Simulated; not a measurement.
# Sr2Sb2Hg2Se8, a composed functional: a self-consistent calculation at fixed positions

Program: an electronic-structure code (development build), plane waves with its own PAW datasets. The cell is a known structure type with other elements put in, then strained and with its atoms displaced. It was generated, and needn't be a real material.

## Input

Lengths are in Å, energies in eV and positions fractional. Keys for the starting density, mixing and convergence are left out.

```yaml
crystal:
  lattice:
    - [-11.085894, 0.039481, 0.027568]
    - [0.011131, -5.501749, 3.369205]
    - [-0.028015, 5.479068, 3.332488]
  atoms:
    - { symbol: Sr, position: [0.001576, 0.231044, 0.245092] }
    - { symbol: Sr, position: [0.492023, 0.258825, 0.254106] }
    - { symbol: Sb, position: [0.757009, 0.536131, 0.955636] }
    - { symbol: Sb, position: [0.245084, 0.958106, 0.513414] }
    - { symbol: Hg, position: [0.762524, 0.859748, 0.536161] }
    - { symbol: Hg, position: [0.243802, 0.521442, 0.862267] }
    - { symbol: Se, position: [0.916439, 0.728822, 0.191997] }
    - { symbol: Se, position: [0.07315, 0.188705, 0.725654] }
    - { symbol: Se, position: [0.574501, 0.704597, 0.166735] }
    - { symbol: Se, position: [0.415824, 0.173195, 0.71661] }
    - { symbol: Se, position: [0.751332, 0.145976, 0.974402] }
    - { symbol: Se, position: [0.249748, 0.96473, 0.150962] }
    - { symbol: Se, position: [0.750576, 0.412692, 0.573884] }
    - { symbol: Se, position: [0.252155, 0.565442, 0.433566] }
kpoints:
  mp_grid: { grid: [2, 3, 3], shift: [0.0, 0.0, 0.0] }
magnetization:
  spin_polarized: false
scf:
  occupations: { method: fermi_dirac }
  lower_state_search: "off"
hamiltonian:
  pseudopotentials: { kind: paw }
  xc: { exchange: r2scan, correlation: pbesol }
basis:
  ecutwfc: 500
```

## Result

- Free energy: -91704.6859 eV per cell, -6550.3347 eV per atom (its zero depends on the PAW datasets)
- Energy extrapolated to zero smearing: -91704.5870 eV per cell
- Valence electrons: 218
- k-points at the start of the run: 10
- Spin: not polarised

Electrons near each atom are the smooth valence density's integral over a sphere (radii in Å: Sr 1.40, Sb 1.40, Hg 1.40, Se 1.40). The spheres may overlap, only waves up to 11 Å⁻¹ are summed, and the values aren't ionic charges.

| Atom | Electrons |
|---|---|
| Sr 1 | 7.93 |
| Sr 2 | 7.93 |
| Sb 3 | 13.55 |
| Sb 4 | 13.48 |
| Hg 5 | 18.60 |
| Hg 6 | 18.59 |
| Se 7 | 15.29 |
| Se 8 | 15.18 |
| Se 9 | 15.14 |
| Se 10 | 15.20 |
| Se 11 | 15.15 |
| Se 12 | 15.28 |
| Se 13 | 15.34 |
| Se 14 | 15.21 |

Long-wave Fourier components of the smooth valence density, as its integral over the cell times exp(-iG·r), in electrons:

| h k l | d, Å | Re | Im |
|---|---|---|---|
| 1 0 0 | 11.086 | 3.38 | -0.54 |
| 0 1 0 | 5.738 | -2.36 | -1.30 |
| 0 0 1 | 5.703 | -2.36 | 0.16 |
| 2 0 0 | 5.543 | -69.4 | 4.86 |
| 0 1 -1 | 5.490 | -50.1 | 2.89 |
| 1 1 0 | 5.097 | -6.07 | -8.10 |
| 1 -1 0 | 5.094 | 11.1 | -8.50 |
| 1 0 1 | 5.088 | 4.40 | 11.3 |
| 1 0 -1 | 5.055 | -7.15 | 8.93 |
| 1 -1 1 | 4.934 | -17.5 | 0.30 |
| 1 1 -1 | 4.906 | 13.6 | 1.56 |
| 2 0 1 | 3.991 | 13.1 | -25.2 |
| 2 1 0 | 3.988 | 9.46 | -17.3 |
| 2 -1 0 | 3.985 | 12.9 | 24.4 |

This state isn't known to be the ground state.
